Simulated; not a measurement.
# Fe2S2I2, PBE: a self-consistent calculation at fixed positions

Program: an electronic-structure code (development build), plane waves with its own PAW datasets. The cell is a known structure type with other elements put in, then strained and with its atoms displaced. It was generated, and needn't be a real material.

## Input

Lengths are in Å, energies in eV and positions fractional. Keys for the starting density, mixing and convergence are left out.

```yaml
crystal:
  lattice:
    - [4.297978, 0.00613, -0.039785]
    - [-2.14368, 3.70027, 0.004119]
    - [-0.098708, -2.512456, 10.265248]
  atoms:
    - { symbol: Fe, position: [0.385731, 0.759166, 0.144361], spin: 4, spin_axis: [1.0, 0.0, 0.0] }
    - { symbol: Fe, position: [0.604711, 0.231591, 0.857126], spin: 4, spin_axis: [-0.5, 0.86602, 0.0] }
    - { symbol: S, position: [0.297408, 0.587253, 0.899163] }
    - { symbol: S, position: [0.700282, 0.396421, 0.096102] }
    - { symbol: I, position: [0.113132, 0.221047, 0.343773] }
    - { symbol: I, position: [0.888479, 0.779784, 0.649372] }
kpoints:
  mp_grid: { grid: [5, 5, 2], shift: [0.0, 0.5, 0.0] }
magnetization:
  noncollinear: true
  spin_orbit: false
scf:
  occupations: { method: fermi_dirac }
hamiltonian:
  pseudopotentials: { kind: paw }
  xc: pbe
total_charge: -2
basis:
  ecutwfc: 420
```

## Result

- Free energy: -25776.8302 eV per cell, -4296.1384 eV per atom (its zero depends on the PAW datasets)
- Energy extrapolated to zero smearing: -25776.7174 eV per cell
- Valence electrons: 80
- k-points at the start of the run: 26
- Spin: spinor wavefunctions
- Total spin moment of the cell: about (0.0, 0.0, 0.0) μB

Electrons near each atom are the smooth valence density's integral over a sphere (radii in Å: Fe 1.40, S 1.32, I 1.40). The spheres may overlap, only waves up to 11 Å⁻¹ are summed, and the values aren't ionic charges. The spin moments are the program's own, under a smooth weight round each atom that overlaps its neighbours', so an atom can show some of a neighbour's spin and they needn't add up to the total.

| Atom | Electrons | Spin moment (x, y, z), μB |
|---|---|---|
| Fe 1 | 15.22 | 2.61, -1.50, 0.00 |
| Fe 2 | 15.25 | -2.61, 1.50, 0.00 |
| S 3 | 5.44 | -0.06, 0.04, 0.00 |
| S 4 | 5.45 | 0.05, -0.03, 0.00 |
| I 5 | 15.23 | 0.06, -0.03, 0.00 |
| I 6 | 15.23 | -0.05, 0.03, 0.00 |

Long-wave Fourier components of the smooth valence density, as its integral over the cell times exp(-iG·r), in electrons:

| h k l | d, Å | Re | Im |
|---|---|---|---|
| 0 0 1 | 10.253 | 9.74 | -0.35 |
| 0 0 2 | 5.127 | -13.0 | -0.28 |
| 1 -1 0 | 3.691 | -1.14 | 0.03 |
| 1 0 0 | 3.686 | -3.43 | -0.69 |
| 0 1 -1 | 3.680 | -4.08 | -1.10 |
| 1 0 -1 | 3.634 | -2.91 | -0.01 |
| 1 -1 1 | 3.599 | -0.70 | 0.19 |
| 0 1 0 | 3.593 | 0.70 | -0.23 |
| 0 0 3 | 3.418 | -2.09 | 1.64 |
| 1 -1 -1 | 3.359 | -43.3 | 0.26 |
| 0 1 -2 | 3.348 | -44.0 | 0.12 |
| 1 0 1 | 3.324 | -42.8 | -0.90 |
| 1 0 -2 | 3.213 | -5.91 | 1.78 |
| 1 -1 2 | 3.162 | -3.98 | -0.82 |

This state isn't known to be the ground state.
